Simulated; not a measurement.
# SiAu, PBE: a self-consistent calculation at fixed positions

Program: an electronic-structure code (development build), plane waves with its own PAW datasets. The system is an isolated atom, molecule or cluster in a periodic box.

## Input

Lengths are in Å, energies in eV and positions fractional. Keys for the starting density, mixing and convergence are left out.

```yaml
crystal:
  lattice:
    - [11.446418, 0.0, 0.0]
    - [0.0, 7.038707, 0.0]
    - [0.0, 0.0, 10.130431]
  atoms:
    - { symbol: Si, position: [0.061431, 0.612537, 0.161945] }
    - { symbol: Au, position: [0.216074, 0.706594, 0.425225] }
kpoints:
  mp_grid: { grid: [1, 1, 1], shift: [0.0, 0.0, 0.0] }
magnetization:
  spin_polarized: false
scf:
  occupations: { method: fermi_dirac }
  lower_state_search: "off"
hamiltonian:
  pseudopotentials: { kind: paw }
  xc: pbe
basis:
  ecutwfc: 420
```

## Result

- Free energy: -13778.8813 eV per cell, -6889.4407 eV per atom (its zero depends on the PAW datasets)
- Energy extrapolated to zero smearing: -13778.7687 eV per cell
- Valence electrons: 23
- k-points at the start of the run: 1
- Spin: not polarised

Electrons near each atom are the smooth valence density's integral over a sphere (radii in Å: Si 1.40, Au 1.40). The spheres may overlap, only waves up to 11 Å⁻¹ are summed, and the values aren't ionic charges.

| Atom | Electrons |
|---|---|
| Si 1 | 2.46 |
| Au 2 | 17.58 |

Long-wave Fourier components of the smooth valence density, as its integral over the cell times exp(-iG·r), in electrons:

| h k l | d, Å | Re | Im |
|---|---|---|---|
| 1 0 0 | 11.446 | 7.13 | -19.4 |
| 0 0 1 | 10.130 | -14.6 | -11.2 |
| 1 0 1 | 7.586 | -10.8 | 10.7 |
| 1 0 -1 | 7.586 | 6.94 | 18.8 |
| 0 1 0 | 7.039 | -6.94 | 18.6 |
| 1 1 0 | 5.996 | 13.6 | 10.3 |
| 1 -1 0 | 5.996 | -19.3 | 0.12 |
| 0 1 1 | 5.780 | 11.7 | -9.60 |
| 0 1 -1 | 5.780 | -5.79 | -17.0 |
| 2 0 0 | 5.723 | -13.2 | -8.71 |
| 1 1 1 | 5.160 | -7.95 | -11.2 |
| 1 1 -1 | 5.160 | -18.4 | -0.07 |
| 1 -1 1 | 5.160 | 12.8 | 7.99 |
| 1 -1 -1 | 5.160 | 13.2 | -10.4 |

This state isn't known to be the ground state.
